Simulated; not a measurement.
# Ca2, r2SCAN: a self-consistent calculation at fixed positions

Program: an electronic-structure code (development build), plane waves with its own PAW datasets. The cell is a known structure type with other elements put in, then strained and with its atoms displaced. It was generated, and needn't be a real material.

## Input

Lengths are in Å, energies in eV and positions fractional. Keys for the starting density, mixing and convergence are left out.

```yaml
crystal:
  lattice:
    - [4.056265, -0.029577, 0.012295]
    - [-2.053747, 3.476934, 0.01944]
    - [0.020128, 0.04837, 6.674922]
  atoms:
    - { symbol: Ca, position: [0.356569, 0.798065, 0.243528] }
    - { symbol: Ca, position: [0.774196, 0.419472, 0.737731] }
kpoints:
  mp_grid: { grid: [5, 5, 3], shift: [0.0, 0.0, 0.5] }
magnetization:
  spin_polarized: false
scf:
  occupations: { method: methfessel_paxton, width: 0.0577 }
  lower_state_search: "off"
hamiltonian:
  pseudopotentials: { kind: paw }
  xc: r2scan
basis:
  ecutwfc: 500
```

## Result

- Free energy: -3643.2650 eV per cell, -1821.6325 eV per atom (its zero depends on the PAW datasets)
- Energy extrapolated to zero smearing: -3643.2652 eV per cell
- Valence electrons: 20
- k-points at the start of the run: 38
- Spin: not polarised

Electrons near each atom are the smooth valence density's integral over a sphere (radii in Å: Ca 1.40). The spheres may overlap, only waves up to 11 Å⁻¹ are summed, and the values aren't ionic charges.

| Atom | Electrons |
|---|---|
| Ca 1 | 8.28 |
| Ca 2 | 8.28 |

Long-wave Fourier components of the smooth valence density, as its integral over the cell times exp(-iG·r), in electrons:

| h k l | d, Å | Re | Im |
|---|---|---|---|
| 0 0 1 | 6.674 | -0.32 | -0.02 |
| 1 -1 0 | 3.522 | -9.47 | -2.65 |
| 1 0 0 | 3.477 | -2.84 | 1.24 |
| 0 1 0 | 3.462 | -3.49 | 2.84 |
| 0 0 2 | 3.337 | -11.7 | -1.39 |
| 1 -1 -1 | 3.118 | -6.49 | -1.41 |
| 1 -1 1 | 3.112 | 6.58 | 2.27 |
| 1 0 1 | 3.100 | -10.2 | 3.76 |
| 0 1 1 | 3.091 | 8.58 | -6.18 |
| 1 0 -1 | 3.068 | 9.75 | -4.95 |
| 0 1 -1 | 3.055 | -7.62 | 6.99 |
| 1 -1 -2 | 2.425 | 7.53 | 1.18 |
| 1 0 2 | 2.423 | 2.57 | -0.78 |
| 0 1 2 | 2.420 | 2.64 | -1.68 |

This state isn't known to be the ground state.
